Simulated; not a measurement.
# Rh6F4Mg, r2SCAN: a self-consistent calculation at fixed positions

Program: an electronic-structure code (development build), plane waves with its own PAW datasets. The cell is a known structure type with other elements put in, then strained and with its atoms displaced. It was generated, and needn't be a real material.

## Input

Lengths are in Å, energies in eV and positions fractional. Keys for the starting density, mixing and convergence are left out.

```yaml
crystal:
  lattice:
    - [3.41178, 5.908659, -0.002421]
    - [-3.419614, 5.913182, -0.009793]
    - [0.003691, -0.00353, 3.441638]
  atoms:
    - { symbol: Rh, position: [0.176888, 0.614147, 0.488798] }
    - { symbol: Rh, position: [0.618925, 0.200298, 0.533811] }
    - { symbol: Rh, position: [0.230815, 0.124057, 0.475431] }
    - { symbol: Rh, position: [0.547295, 0.937898, 0.053908] }
    - { symbol: Rh, position: [0.938309, 0.522117, 0.913182] }
    - { symbol: Rh, position: [0.563667, 0.498524, 0.031042] }
    - { symbol: F, position: [0.308015, 0.355417, 0.989439] }
    - { symbol: Mg, position: [0.934159, 0.044393, 0.960108] }
    - { symbol: F, position: [0.808208, 0.373606, 0.462916] }
    - { symbol: F, position: [0.424371, 0.7647, 0.487084] }
    - { symbol: F, position: [0.802459, 0.811618, 0.46002] }
kpoints:
  mp_grid: { grid: [3, 3, 5], shift: [0.0, 0.5, 0.0] }
magnetization:
  spin_polarized: false
scf:
  occupations: { method: methfessel_paxton, width: 0.2266 }
  lower_state_search: "off"
hamiltonian:
  pseudopotentials: { kind: paw }
  xc: r2scan
basis:
  ecutwfc: 500
```

## Result

- Free energy: -43643.8358 eV per cell, -3967.6214 eV per atom (its zero depends on the PAW datasets)
- Energy extrapolated to zero smearing: -43643.8293 eV per cell
- Valence electrons: 140
- k-points at the start of the run: 23
- Spin: not polarised

Electrons near each atom are the smooth valence density's integral over a sphere (radii in Å: Rh 1.40, F 0.96, Mg 1.40). The spheres may overlap, only waves up to 11 Å⁻¹ are summed, and the values aren't ionic charges.

| Atom | Electrons |
|---|---|
| Rh 1 | 16.11 |
| Rh 2 | 16.42 |
| Rh 3 | 16.19 |
| Rh 4 | 16.30 |
| Rh 5 | 16.14 |
| Rh 6 | 16.27 |
| F 7 | 6.75 |
| Mg 8 | 9.09 |
| F 9 | 6.76 |
| F 10 | 6.73 |
| F 11 | 6.75 |

Long-wave Fourier components of the smooth valence density, as its integral over the cell times exp(-iG·r), in electrons:

| h k l | d, Å | Re | Im |
|---|---|---|---|
| 0 1 0 | 5.918 | -8.90 | -7.05 |
| 1 0 0 | 5.912 | -12.3 | 4.46 |
| 1 1 0 | 5.911 | -8.92 | 4.55 |
| 0 0 1 | 3.442 | -5.96 | -1.12 |
| 1 -1 0 | 3.416 | -11.9 | -2.51 |
| 1 2 0 | 3.415 | -11.2 | -10.2 |
| 2 1 0 | 3.412 | -7.34 | 9.12 |
| 0 1 -1 | 2.979 | -12.0 | 7.48 |
| 1 1 -1 | 2.977 | -2.52 | -6.64 |
| 1 0 1 | 2.975 | -5.88 | 22.9 |
| 1 0 -1 | 2.973 | -1.34 | 4.53 |
| 1 1 1 | 2.971 | -9.60 | -6.79 |
| 0 1 1 | 2.971 | -4.81 | -2.12 |
| 0 2 0 | 2.959 | 16.7 | -11.2 |

This state isn't known to be the ground state.
